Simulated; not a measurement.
# Cr4O6, PBE: a self-consistent calculation at fixed positions

Program: an electronic-structure code (development build), plane waves with its own PAW datasets. The cell is strained, with displaced atoms. It was generated, and needn't be a real material.

## Input

Lengths are in Å, energies in eV and positions fractional. Keys for the starting density, mixing and convergence are left out.

```yaml
crystal:
  lattice:
    - [2.529674, 4.3104, 0.040096]
    - [-2.370723, 4.218629, 0.040862]
    - [-2.424412, 1.418608, 4.387638]
  atoms:
    - { symbol: Cr, position: [0.334206, 0.300781, 0.033368] }
    - { symbol: Cr, position: [0.133901, 0.719427, 0.444803] }
    - { symbol: Cr, position: [0.643724, 0.688878, 0.954088] }
    - { symbol: Cr, position: [0.82054, 0.300856, 0.547455] }
    - { symbol: O, position: [0.567622, 0.180862, 0.752957] }
    - { symbol: O, position: [0.23743, 0.81176, 0.758852] }
    - { symbol: O, position: [0.961572, 0.475224, 0.774885] }
    - { symbol: O, position: [0.474239, 0.780071, 0.276535] }
    - { symbol: O, position: [0.73546, 0.211988, 0.249126] }
    - { symbol: O, position: [0.068098, 0.479421, 0.273989] }
kpoints:
  mp_grid: { grid: [5, 5, 4], shift: [0.0, 0.5, 0.0] }
magnetization:
  spin_polarized: false
scf:
  occupations: { method: fermi_dirac }
  lower_state_search: "off"
hamiltonian:
  pseudopotentials: { kind: paw }
  xc: pbe
basis:
  ecutwfc: 420
```

## Result

- Free energy: -16915.7794 eV per cell, -1691.5779 eV per atom (its zero depends on the PAW datasets)
- Energy extrapolated to zero smearing: -16915.5367 eV per cell
- Valence electrons: 92
- k-points at the start of the run: 51
- Spin: not polarised

Electrons near each atom are the smooth valence density's integral over a sphere (radii in Å: Cr 1.40, O 0.95). The spheres may overlap, only waves up to 11 Å⁻¹ are summed, and the values aren't ionic charges.

| Atom | Electrons |
|---|---|
| Cr 1 | 14.59 |
| Cr 2 | 14.26 |
| Cr 3 | 14.53 |
| Cr 4 | 14.99 |
| O 5 | 5.82 |
| O 6 | 5.78 |
| O 7 | 5.79 |
| O 8 | 5.83 |
| O 9 | 5.83 |
| O 10 | 5.73 |

Long-wave Fourier components of the smooth valence density, as its integral over the cell times exp(-iG·r), in electrons:

| h k l | d, Å | Re | Im |
|---|---|---|---|
| 0 0 1 | 4.373 | 0.03 | 0.40 |
| 1 0 0 | 4.112 | -0.45 | 1.23 |
| 1 1 0 | 4.030 | 1.74 | -0.49 |
| 0 1 1 | 3.994 | -0.40 | -0.09 |
| 1 1 1 | 3.606 | -18.6 | -1.30 |
| 1 0 -1 | 3.591 | -15.4 | -1.85 |
| 0 1 0 | 3.509 | -15.8 | -1.13 |
| 1 0 1 | 2.623 | -22.0 | -2.08 |
| 0 1 2 | 2.593 | -24.2 | -1.93 |
| 1 1 -1 | 2.575 | -24.3 | -1.57 |
| 2 1 0 | 2.498 | 21.3 | 6.73 |
| 1 -1 -1 | 2.449 | 21.1 | 3.58 |
| 1 2 1 | 2.419 | 19.8 | 3.76 |
| 1 1 2 | 2.254 | 0.47 | -1.84 |

This state isn't known to be the ground state.
